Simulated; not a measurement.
# Zn2F2O6P, a composed functional: a self-consistent calculation at fixed positions

Program: an electronic-structure code (development build), plane waves with its own PAW datasets. The cell is a crystal's, with a point defect. It was generated, and needn't be a real material.

## Input

Lengths are in Å, energies in eV and positions fractional. Keys for the starting density, mixing and convergence are left out.

```yaml
crystal:
  lattice:
    - [5.070314, 0.001368, 0.001135]
    - [-2.533972, 4.396263, -0.003909]
    - [-2.533541, 1.460812, 5.469103]
  atoms:
    - { symbol: Zn, position: [0.999294, 0.952173, 0.021829] }
    - { symbol: Zn, position: [0.496075, 0.500615, 0.481462] }
    - { symbol: F, position: [0.258488, 0.717652, 0.768473] }
    - { symbol: F, position: [0.702904, 0.19956, 0.245734] }
    - { symbol: O, position: [0.491068, 0.771382, 0.761701] }
    - { symbol: O, position: [0.239205, 0.004145, 0.739842] }
    - { symbol: O, position: [0.956123, 0.437521, 0.752245] }
    - { symbol: O, position: [0.433511, 0.239532, 0.215238] }
    - { symbol: O, position: [0.741728, 0.942802, 0.248532] }
    - { symbol: O, position: [0.048425, 0.51785, 0.264433] }
    - { symbol: P, position: [0.745556, 0.054654, 0.551497] }
kpoints:
  mp_grid: { grid: [4, 4, 4], shift: [0.0, 0.5, 0.5] }
magnetization:
  spin_polarized: false
scf:
  occupations: { method: fermi_dirac, width: 0.111 }
  lower_state_search: "off"
hamiltonian:
  pseudopotentials: { kind: paw }
  xc: { exchange: { b88: 0.25, rpbe: 0.75 }, correlation: lyp }
total_charge: -2
basis:
  ecutwfc: 420
```

## Result

- Free energy: -12396.0255 eV per cell, -1126.9114 eV per atom (its zero depends on the PAW datasets)
- Energy extrapolated to zero smearing: -12395.9393 eV per cell
- Valence electrons: 81
- k-points at the start of the run: 32
- Spin: not polarised

Electrons near each atom are the smooth valence density's integral over a sphere (radii in Å: Zn 1.40, F 0.96, O 0.95, P 1.39). The spheres may overlap, only waves up to 11 Å⁻¹ are summed, and the values aren't ionic charges.

| Atom | Electrons |
|---|---|
| Zn 1 | 11.25 |
| Zn 2 | 11.27 |
| F 3 | 7.97 |
| F 4 | 7.27 |
| O 5 | 6.91 |
| O 6 | 5.76 |
| O 7 | 5.70 |
| O 8 | 5.82 |
| O 9 | 5.84 |
| O 10 | 5.66 |
| P 11 | 5.60 |

Long-wave Fourier components of the smooth valence density, as its integral over the cell times exp(-iG·r), in electrons:

| h k l | d, Å | Re | Im |
|---|---|---|---|
| 0 0 1 | 5.471 | -1.67 | -1.60 |
| 0 1 0 | 4.249 | 3.88 | 2.23 |
| 1 0 0 | 4.244 | -1.70 | -0.05 |
| 1 -1 -1 | 4.241 | 2.05 | 0.40 |
| 1 0 -1 | 3.874 | 1.43 | -3.99 |
| 1 -1 0 | 3.874 | -0.85 | 2.92 |
| 0 1 1 | 3.873 | 0.69 | 2.00 |
| 0 1 -1 | 3.002 | 28.8 | 3.88 |
| 1 0 1 | 2.998 | 29.0 | -0.55 |
| 1 -1 -2 | 2.996 | 34.7 | -1.33 |
| 0 0 2 | 2.735 | -17.3 | -1.31 |
| 1 -1 1 | 2.631 | -1.24 | -8.43 |
| 1 0 -2 | 2.630 | -0.39 | 4.76 |
| 0 1 2 | 2.628 | -4.12 | -4.67 |

This state isn't known to be the ground state.
